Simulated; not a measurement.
# Ag5Ba2LaS6, PBE: a self-consistent calculation at fixed positions

Program: an electronic-structure code (development build), plane waves with its own PAW datasets. The cell is strained, with displaced atoms. It was generated, and needn't be a real material.

## Input

Lengths are in Å, energies in eV and positions fractional. Keys for the starting density, mixing and convergence are left out.

```yaml
crystal:
  lattice:
    - [0.004639, 4.252163, 0.031624]
    - [6.953586, -2.118452, -0.040675]
    - [0.980366, -0.082523, -11.261881]
  atoms:
    - { symbol: Ag, position: [0.999809, 0.046606, 0.746369] }
    - { symbol: Ag, position: [0.990595, 0.962284, 0.248295] }
    - { symbol: Ag, position: [0.999327, 0.007065, 0.99737] }
    - { symbol: Ba, position: [0.237652, 0.499107, 0.29343] }
    - { symbol: Ba, position: [0.735409, 0.48502, 0.707804] }
    - { symbol: La, position: [0.496576, 0.004846, 0.493216] }
    - { symbol: S, position: [0.169038, 0.306661, 0.893559] }
    - { symbol: S, position: [0.844323, 0.69202, 0.105178] }
    - { symbol: S, position: [0.117698, 0.268516, 0.550659] }
    - { symbol: S, position: [0.85713, 0.730123, 0.444402] }
    - { symbol: Ag, position: [0.351434, 0.702267, 0.970537] }
    - { symbol: Ag, position: [0.656313, 0.296987, 0.03984] }
    - { symbol: S, position: [0.425203, 0.828555, 0.749583] }
    - { symbol: S, position: [0.573623, 0.176336, 0.257536] }
kpoints:
  mp_grid: { grid: [5, 3, 2], shift: [0.5, 0.0, 0.5] }
magnetization:
  spin_polarized: false
scf:
  occupations: { method: fermi_dirac }
  lower_state_search: "off"
hamiltonian:
  pseudopotentials: { kind: paw }
  xc: pbe
basis:
  ecutwfc: 420
```

## Result

- Free energy: -61529.2042 eV per cell, -4394.9432 eV per atom (its zero depends on the PAW datasets)
- Energy extrapolated to zero smearing: -61529.2041 eV per cell
- Valence electrons: 162
- k-points at the start of the run: 15
- Spin: not polarised

Electrons near each atom are the smooth valence density's integral over a sphere (radii in Å: Ag 1.40, Ba 1.40, La 1.40, S 1.32). The spheres may overlap, only waves up to 11 Å⁻¹ are summed, and the values aren't ionic charges.

| Atom | Electrons |
|---|---|
| Ag 1 | 18.10 |
| Ag 2 | 18.08 |
| Ag 3 | 18.21 |
| Ba 4 | 7.37 |
| Ba 5 | 7.35 |
| La 6 | 8.17 |
| S 7 | 5.42 |
| S 8 | 5.38 |
| S 9 | 5.37 |
| S 10 | 5.34 |
| Ag 11 | 17.99 |
| Ag 12 | 17.98 |
| S 13 | 5.33 |
| S 14 | 5.39 |

Long-wave Fourier components of the smooth valence density, as the integral over the cell of the density times exp(-iG·r), in electrons:

| h k l | d, Å | Re | Im |
|---|---|---|---|
| 0 0 1 | 11.257 | 37.0 | -1.39 |
| 0 1 0 | 6.928 | 33.8 | -2.84 |
| 0 1 1 | 6.153 | 3.65 | 0.52 |
| 0 1 -1 | 5.676 | -1.43 | 0.09 |
| 0 0 2 | 5.629 | 9.63 | -1.07 |
| 0 1 2 | 4.575 | -21.7 | 1.83 |
| 0 1 -2 | 4.187 | -1.99 | 0.53 |
| 1 0 0 | 4.069 | 24.1 | 1.48 |
| 1 -1 0 | 4.061 | 22.8 | 2.65 |
| 1 -1 -1 | 3.870 | 14.0 | 0.03 |
| 1 0 1 | 3.842 | 7.52 | -0.08 |
| 1 0 -1 | 3.812 | -3.62 | -0.12 |
| 1 -1 1 | 3.771 | -10.4 | 2.00 |
| 0 0 3 | 3.752 | 32.9 | -2.57 |

This state isn't known to be the ground state.
